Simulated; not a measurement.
# Rh8Sr4B8, PBE: a self-consistent calculation at fixed positions

Program: an electronic-structure code (development build), plane waves with its own PAW datasets. The cell is a slab in vacuum. It was generated, and needn't be a real material.

## Input

Lengths are in Å, energies in eV and positions fractional. Keys for the starting density, mixing and convergence are left out.

```yaml
crystal:
  lattice:
    - [5.832277, 0.0, 0.0]
    - [-2.385, 5.008388, 0.0]
    - [0.0, 0.0, 19.45813]
  atoms:
    - { symbol: Rh, position: [0.076788, 0.057457, 0.149434] }
    - { symbol: Rh, position: [0.532126, 0.524093, 0.430116] }
    - { symbol: Rh, position: [0.566531, 0.59807, 0.033004] }
    - { symbol: Rh, position: [0.018068, 0.046989, 0.310092] }
    - { symbol: Rh, position: [0.07038, 0.545344, 0.183384] }
    - { symbol: Rh, position: [0.615945, 0.116122, 0.42461] }
    - { symbol: Rh, position: [0.035214, 0.589374, 0.025093] }
    - { symbol: Rh, position: [0.550569, 0.096214, 0.283517] }
    - { symbol: Sr, position: [0.54984, 0.59811, 0.228977] }
    - { symbol: Sr, position: [0.072849, 0.092878, 0.485345] }
    - { symbol: Sr, position: [0.538334, 0.089202, 0.089587] }
    - { symbol: Sr, position: [0.010656, 0.548949, 0.368806] }
    - { symbol: B, position: [0.862961, 0.182467, 0.234373] }
    - { symbol: B, position: [0.407445, 0.751752, 0.490904] }
    - { symbol: B, position: [0.223079, 0.893857, 0.211327] }
    - { symbol: B, position: [0.744527, 0.395953, 0.487967] }
    - { symbol: B, position: [0.236997, 0.385855, 0.090145] }
    - { symbol: B, position: [0.691703, 0.861082, 0.366026] }
    - { symbol: B, position: [0.907562, 0.724446, 0.099342] }
    - { symbol: B, position: [0.349621, 0.245482, 0.367121] }
kpoints:
  mp_grid: { grid: [4, 4, 1], shift: [0.0, 0.0, 0.0] }
magnetization:
  spin_polarized: false
scf:
  occupations: { method: fermi_dirac }
  lower_state_search: "off"
hamiltonian:
  pseudopotentials: { kind: paw }
  xc: pbe
basis:
  ecutwfc: 420
```

## Result

- Free energy: -66645.5771 eV per cell, -3332.2789 eV per atom (its zero depends on the PAW datasets)
- Energy extrapolated to zero smearing: -66645.4296 eV per cell
- Valence electrons: 200
- k-points at the start of the run: 10
- Spin: not polarised

Electrons near each atom are the smooth valence density's integral over a sphere (radii in Å: Rh 1.40, Sr 1.40, B 1.15). The spheres may overlap, only waves up to 11 Å⁻¹ are summed, and the values aren't ionic charges.

| Atom | Electrons |
|---|---|
| Rh 1 | 16.88 |
| Rh 2 | 16.99 |
| Rh 3 | 16.25 |
| Rh 4 | 16.61 |
| Rh 5 | 16.70 |
| Rh 6 | 16.92 |
| Rh 7 | 16.27 |
| Rh 8 | 16.54 |
| Sr 9 | 8.15 |
| Sr 10 | 8.09 |
| Sr 11 | 8.12 |
| Sr 12 | 8.21 |
| B 13 | 3.16 |
| B 14 | 2.44 |
| B 15 | 3.37 |
| B 16 | 2.98 |
| B 17 | 2.81 |
| B 18 | 3.03 |
| B 19 | 3.18 |
| B 20 | 3.11 |

Long-wave Fourier components of the smooth valence density, as its integral over the cell times exp(-iG·r), in electrons:

| h k l | d, Å | Re | Im |
|---|---|---|---|
| 0 0 1 | 19.458 | -0.79 | -119 |
| 0 0 2 | 9.729 | 12.9 | 3.78 |
| 0 0 3 | 6.486 | 3.86 | -39.7 |
| 1 0 0 | 5.266 | 1.96 | 5.29 |
| 1 0 1 | 5.083 | 20.7 | -19.9 |
| 1 0 -1 | 5.083 | 20.6 | -5.16 |
| 0 1 0 | 5.008 | -2.61 | -5.77 |
| 0 0 4 | 4.864 | 12.4 | 5.24 |
| 0 1 1 | 4.850 | -32.0 | 11.2 |
| 0 1 -1 | 4.850 | -12.3 | 35.9 |
| 1 -1 0 | 4.804 | 1.47 | -4.09 |
| 1 -1 1 | 4.664 | -5.41 | -2.14 |
| 1 -1 -1 | 4.664 | -2.82 | -5.08 |
| 1 0 2 | 4.631 | -35.7 | -14.6 |

This state isn't known to be the ground state.
